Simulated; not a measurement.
# Ca2NBr3Al, r2SCAN: a self-consistent calculation at fixed positions

Program: an electronic-structure code (development build), plane waves with its own PAW datasets. The cell is a known structure type with other elements put in, then strained and with its atoms displaced. It was generated, and needn't be a real material.

## Input

Lengths are in Å, energies in eV and positions fractional. Keys for the starting density, mixing and convergence are left out.

```yaml
crystal:
  lattice:
    - [-0.021057, 4.248329, -0.016004]
    - [4.184228, -0.021057, -0.052599]
    - [2.170539, 2.140702, -7.173907]
  atoms:
    - { symbol: Ca, position: [0.637643, 0.635671, 0.691532] }
    - { symbol: "N", position: [0.157893, 0.196051, 0.676362] }
    - { symbol: Br, position: [0.544494, 0.956322, 0.968819] }
    - { symbol: Br, position: [0.052668, 0.472288, 0.998514] }
    - { symbol: Al, position: [0.995793, 0.996107, 0.000385] }
    - { symbol: Br, position: [0.833611, 0.820678, 0.340518] }
    - { symbol: Ca, position: [0.342288, 0.392999, 0.273498] }
kpoints:
  mp_grid: { grid: [5, 5, 3], shift: [0.5, 0.0, 0.0] }
magnetization:
  spin_polarized: false
scf:
  occupations: { method: fermi_dirac, width: 0.0199 }
  lower_state_search: "off"
hamiltonian:
  pseudopotentials: { kind: paw }
  xc: r2scan
basis:
  ecutwfc: 500
```

## Result

- Free energy: -12945.5668 eV per cell, -1849.3667 eV per atom (its zero depends on the PAW datasets)
- Energy extrapolated to zero smearing: -12945.5656 eV per cell
- Valence electrons: 49
- k-points at the start of the run: 38
- Spin: not polarised

Electrons near each atom are the smooth valence density's integral over a sphere (radii in Å: Ca 1.40, N 1.02, Br 1.40, Al 1.40). The spheres may overlap, only waves up to 11 Å⁻¹ are summed, and the values aren't ionic charges.

| Atom | Electrons |
|---|---|
| Ca 1 | 8.53 |
| N 2 | 4.54 |
| Br 3 | 6.73 |
| Br 4 | 6.78 |
| Al 5 | 3.86 |
| Br 6 | 6.37 |
| Ca 7 | 8.55 |

Long-wave Fourier components of the smooth valence density, as its integral over the cell times exp(-iG·r), in electrons:

| h k l | d, Å | Re | Im |
|---|---|---|---|
| 0 0 1 | 7.138 | 4.12 | 0.19 |
| 1 0 1 | 4.080 | -3.33 | -2.55 |
| 1 0 0 | 4.063 | -2.61 | -0.66 |
| 0 1 1 | 4.042 | -0.59 | 0.57 |
| 0 1 0 | 3.987 | -5.61 | 1.09 |
| 0 0 2 | 3.569 | -6.66 | -1.02 |
| 0 1 2 | 3.182 | 4.62 | 3.94 |
| 1 0 2 | 3.181 | 3.90 | 2.23 |
| 1 0 -1 | 3.157 | 4.81 | -0.61 |
| 0 1 -1 | 3.103 | 3.58 | -2.13 |
| 1 -1 0 | 2.996 | 12.8 | 5.26 |
| 1 1 1 | 2.966 | 12.1 | 0.26 |
| 1 -1 -1 | 2.775 | -9.75 | 1.80 |
| 1 1 2 | 2.761 | -10.4 | -0.34 |

This state isn't known to be the ground state.
